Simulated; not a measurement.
# S2NaTi, a composed functional: a self-consistent calculation at fixed positions

Program: an electronic-structure code (development build), plane waves with its own PAW datasets. The cell is a crystal's, with a point defect. It was generated, and needn't be a real material.

## Input

Lengths are in Å, energies in eV and positions fractional. Keys for the starting density, mixing and convergence are left out.

```yaml
crystal:
  lattice:
    - [1.684134, 2.919376, 6.5e-05]
    - [-1.684603, 2.919647, -0.000235]
    - [-1.683854, 0.973109, 6.668733]
  atoms:
    - { symbol: S, position: [0.030951, 0.952798, 0.990013] }
    - { symbol: Na, position: [0.560242, 0.004952, 0.474271] }
    - { symbol: S, position: [0.297617, 0.467076, 0.80234] }
    - { symbol: Ti, position: [0.71172, 0.502095, 0.190376], spin: 1.0 }
kpoints:
  mp_grid: { grid: [6, 6, 3], shift: [0, 0, 0] }
magnetization:
  spin_polarized: true
scf:
  occupations: { method: fermi_dirac }
hamiltonian:
  pseudopotentials: { kind: paw }
  xc:
    exchange: pbe
    correlation: pbe
    exx: [{ coeff: 0.154, omega: 0.43 }, { coeff: 0.132 }]
basis:
  ecutwfc: 420
```

## Result

- Free energy: -5787.6754 eV per cell, -1446.9189 eV per atom (its zero depends on the PAW datasets)
- Energy extrapolated to zero smearing: -5787.6512 eV per cell
- Valence electrons: 33
- k-points at the start of the run: 56
- Spin: collinear
- Total spin moment of the cell: about -1.7 μB

Electrons near each atom are the smooth valence density's integral over a sphere (radii in Å: S 1.32, Na 1.40, Ti 1.40). The spheres may overlap, only waves up to 11 Å⁻¹ are summed, and the values aren't ionic charges. The spin moments are the program's own, from other spheres that don't overlap.

| Atom | Electrons | Spin moment, μB |
|---|---|---|
| S 1 | 5.82 | 0.01 |
| Na 2 | 8.54 | -0.04 |
| S 3 | 5.44 | -0.11 |
| Ti 4 | 11.15 | -0.81 |

Long-wave Fourier components of the smooth valence density, as its integral over the cell times exp(-iG·r), in electrons:

| h k l | d, Å | Re | Im |
|---|---|---|---|
| 0 0 1 | 6.669 | 2.40 | -6.11 |
| 0 0 2 | 3.334 | 1.36 | -1.16 |
| 1 1 0 | 2.889 | -1.79 | -1.63 |
| 0 1 1 | 2.888 | -7.01 | 4.12 |
| 1 0 0 | 2.887 | -6.11 | 6.39 |
| 1 1 1 | 2.803 | 0.78 | -4.26 |
| 0 1 0 | 2.801 | -0.55 | 0.31 |
| 1 0 -1 | 2.801 | -1.34 | -2.93 |
| 1 1 -1 | 2.522 | 14.8 | -3.76 |
| 1 0 1 | 2.520 | 14.2 | 0.97 |
| 0 1 2 | 2.520 | 13.9 | 5.91 |
| 1 1 2 | 2.358 | -10.3 | 2.92 |
| 0 1 -1 | 2.358 | -7.40 | -2.58 |
| 1 0 -2 | 2.357 | -6.51 | -0.31 |

This state isn't known to be the ground state.
